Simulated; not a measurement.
# Mg4Bi4Ca2, PBE: a self-consistent calculation at fixed positions

Program: an electronic-structure code (development build), plane waves with its own PAW datasets. The cell is strained, with displaced atoms. It was generated, and needn't be a real material.

## Input

Lengths are in Å, energies in eV and positions fractional. Keys for the starting density, mixing and convergence are left out.

```yaml
crystal:
  lattice:
    - [7.318365, 4.194849, 0.030496]
    - [-2.424506, 4.168957, 0.00342]
    - [0.021981, 0.019103, 7.858291]
  atoms:
    - { symbol: Mg, position: [0.180837, 0.481715, 0.624095] }
    - { symbol: Mg, position: [0.652859, 0.987769, 0.637723] }
    - { symbol: Mg, position: [0.352991, 0.991529, 0.382166] }
    - { symbol: Mg, position: [0.845117, 0.540996, 0.38323] }
    - { symbol: Bi, position: [0.17301, 0.486065, 0.225522] }
    - { symbol: Bi, position: [0.652961, 0.978215, 0.244674] }
    - { symbol: Bi, position: [0.31609, 0.99053, 0.738513] }
    - { symbol: Bi, position: [0.839136, 0.540462, 0.743111] }
    - { symbol: Ca, position: [0.992299, 0.010245, 0.977424] }
    - { symbol: Ca, position: [0.487146, 0.50653, 0.01168] }
kpoints:
  mp_grid: { grid: [2, 4, 3], shift: [0.0, 0.0, 0.5] }
magnetization:
  spin_polarized: false
scf:
  occupations: { method: fermi_dirac }
  lower_state_search: "off"
hamiltonian:
  pseudopotentials: { kind: paw }
  xc: pbe
basis:
  ecutwfc: 420
```

## Result

- Free energy: -60919.9273 eV per cell, -6091.9927 eV per atom (its zero depends on the PAW datasets)
- Energy extrapolated to zero smearing: -60919.9232 eV per cell
- Valence electrons: 120
- k-points at the start of the run: 14
- Spin: not polarised

Electrons near each atom are the smooth valence density's integral over a sphere (radii in Å: Mg 1.40, Bi 1.40, Ca 1.40). The spheres may overlap, only waves up to 11 Å⁻¹ are summed, and the values aren't ionic charges.

| Atom | Electrons |
|---|---|
| Mg 1 | 8.86 |
| Mg 2 | 8.82 |
| Mg 3 | 8.90 |
| Mg 4 | 8.81 |
| Bi 5 | 12.98 |
| Bi 6 | 13.02 |
| Bi 7 | 13.06 |
| Bi 8 | 13.03 |
| Ca 9 | 8.33 |
| Ca 10 | 8.34 |

Long-wave Fourier components of the smooth valence density, as its integral over the cell times exp(-iG·r), in electrons:

| h k l | d, Å | Re | Im |
|---|---|---|---|
| 1 0 0 | 8.435 | -1.50 | -2.68 |
| 0 0 1 | 7.858 | -7.79 | 1.75 |
| 1 0 1 | 5.771 | 1.81 | 3.33 |
| 1 0 -1 | 5.729 | 1.30 | -4.26 |
| 0 1 0 | 4.823 | 0.59 | 6.27 |
| 2 0 0 | 4.218 | -20.8 | 2.00 |
| 1 -1 0 | 4.198 | -17.6 | 2.13 |
| 1 1 0 | 4.175 | -30.2 | 0.74 |
| 0 1 1 | 4.113 | -2.16 | 0.03 |
| 0 1 -1 | 4.108 | -0.49 | -3.99 |
| 0 0 2 | 3.929 | -26.5 | -5.19 |
| 2 0 1 | 3.727 | 7.70 | -6.43 |
| 1 -1 1 | 3.706 | 38.7 | 6.03 |
| 2 0 -1 | 3.705 | 34.8 | 1.08 |

This state isn't known to be the ground state.
